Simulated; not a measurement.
# TlClO4, r2SCAN: a self-consistent calculation at fixed positions

Program: an electronic-structure code (development build), plane waves with its own PAW datasets. The cell is strained, with displaced atoms. It was generated, and needn't be a real material.

## Input

Lengths are in Å, energies in eV and positions fractional. Keys for the starting density, mixing and convergence are left out.

```yaml
crystal:
  lattice:
    - [-0.001461, 3.883681, 3.875785]
    - [3.878448, -0.007934, 3.882258]
    - [3.870098, 3.881804, 0.000416]
  atoms:
    - { symbol: Tl, position: [0.478937, 0.525633, 0.504536] }
    - { symbol: Cl, position: [0.995888, 0.989529, 0.009535] }
    - { symbol: O, position: [0.130569, 0.130933, 0.129904] }
    - { symbol: O, position: [0.621585, 0.121954, 0.129299] }
    - { symbol: O, position: [0.125623, 0.133477, 0.619069] }
    - { symbol: O, position: [0.121464, 0.63031, 0.125754] }
kpoints:
  mp_grid: { grid: [4, 4, 4], shift: [0.5, 0.5, 0.0] }
magnetization:
  spin_polarized: false
scf:
  occupations: { method: gaussian, width: 0.0742 }
  lower_state_search: "off"
hamiltonian:
  pseudopotentials: { kind: paw }
  xc: r2scan
basis:
  ecutwfc: 500
```

## Result

- Free energy: -14804.1783 eV per cell, -2467.3631 eV per atom (its zero depends on the PAW datasets)
- Energy extrapolated to zero smearing: -14804.1783 eV per cell
- Valence electrons: 44
- k-points at the start of the run: 32
- Spin: not polarised

Electrons near each atom are the smooth valence density's integral over a sphere (radii in Å: Tl 1.40, Cl 1.28, O 0.95). The spheres may overlap, only waves up to 11 Å⁻¹ are summed, and the values aren't ionic charges.

| Atom | Electrons |
|---|---|
| Tl 1 | 11.07 |
| Cl 2 | 7.37 |
| O 3 | 5.45 |
| O 4 | 5.53 |
| O 5 | 5.47 |
| O 6 | 5.61 |

Long-wave Fourier components of the smooth valence density, as its integral over the cell times exp(-iG·r), in electrons:

| h k l | d, Å | Re | Im |
|---|---|---|---|
| 0 1 0 | 4.489 | 2.64 | -5.80 |
| 1 0 0 | 4.479 | 2.57 | -8.68 |
| 1 1 1 | 4.477 | 2.32 | 8.38 |
| 0 0 1 | 4.476 | 2.22 | -7.76 |
| 1 0 1 | 3.887 | 12.4 | 0.77 |
| 1 1 0 | 3.879 | 12.0 | 0.07 |
| 0 1 1 | 3.875 | 12.5 | -1.60 |
| 0 1 -1 | 2.748 | 8.64 | 0.15 |
| 1 -1 0 | 2.748 | 8.43 | 1.68 |
| 1 2 1 | 2.744 | 8.56 | -0.49 |
| 2 1 1 | 2.743 | 8.71 | 0.97 |
| 1 1 2 | 2.741 | 8.72 | -0.27 |
| 1 0 -1 | 2.739 | 8.60 | 1.29 |
| 1 -1 1 | 2.346 | -8.43 | 3.29 |

This state isn't known to be the ground state.
